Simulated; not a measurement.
# Cs2PbNaF6, a composed functional: a self-consistent calculation at fixed positions

Program: an electronic-structure code (development build), plane waves with its own PAW datasets. The cell is a known structure type with other elements put in, at an estimated volume. It was generated, and needn't be a real material.

## Input

Lengths are in Å, energies in eV and positions fractional. Keys for the starting density, mixing and convergence are left out.

```yaml
crystal:
  lattice:
    - [0.0, 4.526195, 4.526195]
    - [4.526195, 0.0, 4.526195]
    - [4.526195, 4.526195, 0.0]
  atoms:
    - { symbol: Cs, position: [0.25, 0.25, 0.25] }
    - { symbol: Cs, position: [0.75, 0.75, 0.75] }
    - { symbol: Pb, position: [0.0, 0.0, 0.0] }
    - { symbol: Na, position: [0.5, 0.5, 0.5] }
    - { symbol: F, position: [0.771, 0.229, 0.229] }
    - { symbol: F, position: [0.229, 0.771, 0.229] }
    - { symbol: F, position: [0.229, 0.771, 0.771] }
    - { symbol: F, position: [0.771, 0.229, 0.771] }
    - { symbol: F, position: [0.229, 0.229, 0.771] }
    - { symbol: F, position: [0.771, 0.771, 0.229] }
kpoints:
  mp_grid: { grid: [4, 4, 4], shift: [0.0, 0.0, 0.0] }
magnetization:
  spin_polarized: false
scf:
  occupations: { method: tetrahedron }
  lower_state_search: "off"
hamiltonian:
  pseudopotentials: { kind: paw }
  xc: { exchange: { b88: 0.1, slater: 0.9 }, correlation: pbe }
basis:
  ecutwfc: 420
```

## Result

- Free energy: -28670.9850 eV per cell, -2867.0985 eV per atom (its zero depends on the PAW datasets)
- Valence electrons: 83
- k-points at the start of the run: 8
- Spin: not polarised

Electrons near each atom are the smooth valence density's integral over a sphere (radii in Å: Cs 1.40, Pb 1.40, Na 1.40, F 0.96). The spheres may overlap, only waves up to 11 Å⁻¹ are summed, and the values aren't ionic charges.

| Atom | Electrons |
|---|---|
| Cs 1 | 6.66 |
| Cs 2 | 6.66 |
| Pb 3 | 12.51 |
| Na 4 | 8.25 |
| F 5 | 6.67 |
| F 6 | 6.67 |
| F 7 | 6.67 |
| F 8 | 6.67 |
| F 9 | 6.67 |
| F 10 | 6.67 |

Long-wave Fourier components of the smooth valence density, as its integral over the cell times exp(-iG·r), in electrons:

| h k l | d, Å | Re | Im |
|---|---|---|---|
| 0 0 1 | 5.226 | 8.19 | 0.00 |
| 0 1 0 | 5.226 | 8.19 | 0.00 |
| 1 0 0 | 5.226 | 8.19 | 0.00 |
| 1 1 1 | 5.226 | 8.19 | 0.00 |
| 0 1 1 | 4.526 | 20.2 | 0.00 |
| 1 0 1 | 4.526 | 20.2 | 0.00 |
| 1 1 0 | 4.526 | 20.2 | 0.00 |
| 1 2 1 | 3.200 | 10.9 | 0.00 |
| 2 1 1 | 3.200 | 10.9 | 0.00 |
| 0 1 -1 | 3.200 | 10.9 | 0.00 |
| 1 0 -1 | 3.200 | 10.9 | 0.00 |
| 1 1 2 | 3.200 | 10.9 | 0.00 |
| 1 -1 0 | 3.200 | 10.9 | 0.00 |
| 0 1 2 | 2.729 | -0.92 | 0.00 |

This state isn't known to be the ground state.
